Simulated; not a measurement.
# Y2Rh6B2, PBE: a self-consistent calculation at fixed positions

Program: an electronic-structure code (development build), plane waves with its own PAW datasets. The cell is disordered. It was generated, and needn't be a real material.

## Input

Lengths are in Å, energies in eV and positions fractional. Keys for the starting density, mixing and convergence are left out.

```yaml
crystal:
  lattice:
    - [5.336726, 0.752705, 0.164033]
    - [-0.099564, 4.997431, -0.098755]
    - [0.463269, -0.743909, 5.608099]
  atoms:
    - { symbol: "Y", position: [0.563557, 0.694962, 0.102059] }
    - { symbol: "Y", position: [0.662411, 0.133089, 0.816897] }
    - { symbol: Rh, position: [0.176032, 0.101791, 0.109127] }
    - { symbol: Rh, position: [0.028415, 0.457338, 0.885212] }
    - { symbol: Rh, position: [0.704863, 0.593691, 0.620675] }
    - { symbol: Rh, position: [0.92783, 0.864858, 0.370777] }
    - { symbol: Rh, position: [0.172916, 0.833782, 0.711154] }
    - { symbol: Rh, position: [0.407284, 0.355172, 0.398336] }
    - { symbol: B, position: [0.453785, 0.95918, 0.488083] }
    - { symbol: B, position: [0.044441, 0.250188, 0.490535] }
kpoints:
  mp_grid: { grid: [4, 4, 3], shift: [0.0, 0.0, 0.5] }
magnetization:
  spin_polarized: false
scf:
  occupations: { method: fermi_dirac }
  lower_state_search: "off"
hamiltonian:
  pseudopotentials: { kind: paw }
  xc: pbe
basis:
  ecutwfc: 420
```

## Result

- Free energy: -46424.4715 eV per cell, -4642.4472 eV per atom (its zero depends on the PAW datasets)
- Energy extrapolated to zero smearing: -46424.3260 eV per cell
- Valence electrons: 130
- k-points at the start of the run: 26
- Spin: not polarised

Electrons near each atom are the smooth valence density's integral over a sphere (radii in Å: Y 1.40, Rh 1.40, B 1.15). The spheres may overlap, only waves up to 11 Å⁻¹ are summed, and the values aren't ionic charges.

| Atom | Electrons |
|---|---|
| Y 1 | 9.32 |
| Y 2 | 9.27 |
| Rh 3 | 16.67 |
| Rh 4 | 16.53 |
| Rh 5 | 16.72 |
| Rh 6 | 16.58 |
| Rh 7 | 16.59 |
| Rh 8 | 16.60 |
| B 9 | 2.91 |
| B 10 | 2.84 |

Long-wave Fourier components of the smooth valence density, as its integral over the cell times exp(-iG·r), in electrons:

| h k l | d, Å | Re | Im |
|---|---|---|---|
| 0 0 1 | 5.574 | -8.14 | 7.76 |
| 1 0 0 | 5.319 | 12.3 | -6.96 |
| 0 1 0 | 4.896 | -1.48 | 7.27 |
| 1 0 1 | 4.085 | 1.99 | -2.85 |
| 0 1 -1 | 4.022 | 12.5 | 1.52 |
| 1 1 0 | 3.873 | -2.26 | -4.48 |
| 1 0 -1 | 3.648 | 15.9 | -15.5 |
| 0 1 1 | 3.410 | -5.22 | -20.7 |
| 1 -1 0 | 3.381 | 21.5 | -19.0 |
| 1 1 -1 | 3.256 | -18.7 | -19.9 |
| 1 -1 1 | 3.163 | -14.2 | -18.4 |
| 1 1 1 | 3.111 | -3.13 | -16.4 |
| 0 0 2 | 2.787 | -2.34 | 4.29 |
| 1 -1 -1 | 2.679 | -19.4 | 42.0 |

This state isn't known to be the ground state.
